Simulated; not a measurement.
# Mo2Au4, a composed functional: a self-consistent calculation at fixed positions

Program: an electronic-structure code (development build), plane waves with its own PAW datasets. The cell is a known structure type with other elements put in, at an estimated volume. It was generated, and needn't be a real material.

## Input

Lengths are in Å, energies in eV and positions fractional. Keys for the starting density, mixing and convergence are left out.

```yaml
crystal:
  lattice:
    - [-2.81543, 2.81543, 2.408399]
    - [2.81543, -2.81543, 2.408399]
    - [2.81543, 2.81543, -2.408399]
  atoms:
    - { symbol: Mo, position: [0.25, 0.25, 0.0] }
    - { symbol: Mo, position: [0.75, 0.75, 0.0] }
    - { symbol: Au, position: [0.6529, 0.1529, 0.8058] }
    - { symbol: Au, position: [0.1529, 0.3471, 0.5] }
    - { symbol: Au, position: [0.3471, 0.8471, 0.1942] }
    - { symbol: Au, position: [0.8471, 0.6529, 0.5] }
kpoints:
  mp_grid: { grid: [5, 5, 5], shift: [0.5, 0.5, 0.5] }
magnetization:
  spin_polarized: false
scf:
  occupations: { method: gaussian, width: 0.0163 }
  lower_state_search: "off"
hamiltonian:
  pseudopotentials: { kind: paw }
  xc:
    exchange: { pbe: { weight: 1.0, kappa: 0.979, mu: 0.2246 } }
    correlation: pbe
basis:
  ecutwfc: 420
```

## Result

- Free energy: -62560.6391 eV per cell, -10426.7732 eV per atom (its zero depends on the PAW datasets)
- Energy extrapolated to zero smearing: -62560.6388 eV per cell
- Valence electrons: 104
- k-points at the start of the run: 18
- Spin: not polarised

Electrons near each atom are the smooth valence density's integral over a sphere (radii in Å: Mo 1.40, Au 1.40). The spheres may overlap, only waves up to 11 Å⁻¹ are summed, and the values aren't ionic charges.

| Atom | Electrons |
|---|---|
| Mo 1 | 14.21 |
| Mo 2 | 14.21 |
| Au 3 | 18.73 |
| Au 4 | 18.73 |
| Au 5 | 18.73 |
| Au 6 | 18.73 |

Long-wave Fourier components of the smooth valence density, as its integral over the cell times exp(-iG·r), in electrons:

| h k l | d, Å | Re | Im |
|---|---|---|---|
| 0 0 1 | 3.982 | 1.12 | 0.00 |
| 1 -1 0 | 3.982 | 1.12 | 0.00 |
| 1 -1 1 | 2.815 | -0.56 | 0.00 |
| 1 -1 -1 | 2.815 | -0.56 | 0.00 |
| 1 1 -1 | 2.408 | 25.2 | 0.00 |
| 2 -1 0 | 2.232 | 25.7 | 0.00 |
| 2 -1 -1 | 2.232 | -25.7 | 0.00 |
| 0 1 1 | 2.232 | 25.7 | 0.00 |
| 0 1 -2 | 2.232 | -25.7 | 0.00 |
| 1 0 1 | 2.232 | -25.7 | 0.00 |
| 1 0 -2 | 2.232 | 25.7 | 0.00 |
| 1 -2 0 | 2.232 | -25.7 | 0.00 |
| 1 -2 1 | 2.232 | 25.7 | 0.00 |
| 0 2 -1 | 2.061 | -18.9 | 0.00 |

This state isn't known to be the ground state.
